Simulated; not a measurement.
# H3CaNi, a composed functional: a self-consistent calculation at fixed positions

Program: an electronic-structure code (development build), plane waves with its own PAW datasets. The cell is strained, with displaced atoms. It was generated, and needn't be a real material.

## Input

Lengths are in Å, energies in eV and positions fractional. Keys for the starting density, mixing and convergence are left out.

```yaml
crystal:
  lattice:
    - [3.683881, 0.007739, 0.024084]
    - [0.007739, 3.606014, 0.077794]
    - [0.024084, 0.077794, 3.516772]
  atoms:
    - { symbol: H, position: [0.501254, 0.991118, 0.011425] }
    - { symbol: H, position: [0.993118, 0.505838, 0.989622] }
    - { symbol: H, position: [0.987608, 0.999198, 0.516028] }
    - { symbol: Ca, position: [0.478684, 0.522311, 0.494107] }
    - { symbol: Ni, position: [0.02393, 0.983344, 0.02907], spin: 2.0 }
kpoints:
  mp_grid: { grid: [5, 5, 5], shift: [0, 0, 0] }
magnetization:
  spin_polarized: true
scf:
  occupations: { method: gaussian, width: 0.0261 }
hamiltonian:
  pseudopotentials: { kind: paw }
  xc: { preset: r2scan0, exx: 0.17 }
basis:
  ecutwfc: 500
```

## Result

- Free energy: -7714.8410 eV per cell, -1542.9682 eV per atom (its zero depends on the PAW datasets)
- Energy extrapolated to zero smearing: -7714.8409 eV per cell
- Valence electrons: 31
- k-points at the start of the run: 63
- Spin: collinear
- Total spin moment of the cell: about 0.7 μB

Electrons near each atom are the smooth valence density's integral over a sphere (radii in Å: H 0.66, Ca 1.40, Ni 1.38). The spheres may overlap, only waves up to 11 Å⁻¹ are summed, and the values aren't ionic charges. The spin moments are the program's own, from other spheres that don't overlap.

| Atom | Electrons | Spin moment, μB |
|---|---|---|
| H 1 | 0.67 | 0.02 |
| H 2 | 0.67 | 0.01 |
| H 3 | 0.68 | 0.01 |
| Ca 4 | 8.45 | 0.03 |
| Ni 5 | 17.87 | 0.52 |

Long-wave Fourier components of the smooth valence density, as its integral over the cell times exp(-iG·r), in electrons:

| h k l | d, Å | Re | Im |
|---|---|---|---|
| 1 0 0 | 3.684 | 9.08 | -3.04 |
| 0 1 0 | 3.603 | 9.14 | 2.55 |
| 0 0 1 | 3.514 | 8.88 | -2.85 |
| 1 1 0 | 2.581 | 16.8 | -0.59 |
| 0 1 1 | 2.572 | 16.8 | -1.45 |
| 1 -1 0 | 2.571 | 16.2 | -1.85 |
| 1 0 1 | 2.560 | 16.0 | -3.18 |
| 1 0 -1 | 2.526 | 16.6 | 0.70 |
| 0 1 -1 | 2.463 | 15.7 | 2.76 |
| 1 1 1 | 2.122 | 5.34 | -2.64 |
| 1 -1 -1 | 2.097 | 5.70 | -1.80 |
| 1 -1 1 | 2.054 | 4.75 | -5.70 |
| 1 1 -1 | 2.041 | 5.50 | 1.51 |
| 2 0 0 | 1.842 | 13.5 | -2.00 |

This state isn't known to be the ground state.
